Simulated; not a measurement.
# Lu2Li2Sb2, PBE: a self-consistent calculation at fixed positions

Program: an electronic-structure code (development build), plane waves with its own PAW datasets. The cell is a known structure type with other elements put in, then strained and with its atoms displaced. It was generated, and needn't be a real material.

## Input

Lengths are in Å, energies in eV and positions fractional. Keys for the starting density, mixing and convergence are left out.

```yaml
crystal:
  lattice:
    - [4.635139, -0.039317, 0.021369]
    - [-2.351619, 3.901722, -0.048734]
    - [0.034667, -0.071276, 7.527416]
  atoms:
    - { symbol: Lu, position: [0.364245, 0.691928, 0.995902] }
    - { symbol: Lu, position: [0.640965, 0.296987, 0.504725] }
    - { symbol: Li, position: [0.001102, 0.01446, 0.158849] }
    - { symbol: Li, position: [0.013118, 0.001599, 0.676048] }
    - { symbol: Sb, position: [0.319997, 0.68344, 0.400753] }
    - { symbol: Sb, position: [0.64912, 0.317833, 0.883303] }
kpoints:
  mp_grid: { grid: [5, 5, 3], shift: [0.5, 0.5, 0.5] }
magnetization:
  spin_polarized: false
scf:
  occupations: { method: fermi_dirac }
  lower_state_search: "off"
hamiltonian:
  pseudopotentials: { kind: paw }
  xc: pbe
basis:
  ecutwfc: 420
```

## Result

- Free energy: -42843.8376 eV per cell, -7140.6396 eV per atom (its zero depends on the PAW datasets)
- Energy extrapolated to zero smearing: -42843.7743 eV per cell
- Valence electrons: 86
- k-points at the start of the run: 38
- Spin: not polarised

Electrons near each atom are the smooth valence density's integral over a sphere (radii in Å: Lu 1.40, Li 1.40, Sb 1.40). The spheres may overlap, only waves up to 11 Å⁻¹ are summed, and the values aren't ionic charges.

| Atom | Electrons |
|---|---|
| Lu 1 | 23.08 |
| Lu 2 | 23.17 |
| Li 3 | 2.65 |
| Li 4 | 2.68 |
| Sb 5 | 13.46 |
| Sb 6 | 13.47 |

Long-wave Fourier components of the smooth valence density, as its integral over the cell times exp(-iG·r), in electrons:

| h k l | d, Å | Re | Im |
|---|---|---|---|
| 0 0 1 | 7.526 | -0.69 | 2.59 |
| 1 -1 0 | 4.010 | -28.5 | -0.22 |
| 1 0 0 | 3.950 | -32.2 | -0.84 |
| 0 1 0 | 3.881 | -17.1 | -0.65 |
| 0 0 2 | 3.763 | 40.9 | 16.7 |
| 1 -1 1 | 3.565 | 14.4 | 19.6 |
| 1 -1 -1 | 3.513 | -7.10 | 19.3 |
| 1 0 -1 | 3.500 | 9.44 | -12.9 |
| 1 0 1 | 3.494 | -11.9 | -17.0 |
| 0 1 -1 | 3.477 | -12.2 | 21.4 |
| 0 1 1 | 3.423 | 10.4 | 20.0 |
| 1 -1 2 | 2.768 | -20.9 | -9.91 |
| 0 1 -2 | 2.728 | -12.0 | 10.7 |
| 1 0 -2 | 2.727 | -25.9 | 9.79 |

This state isn't known to be the ground state.
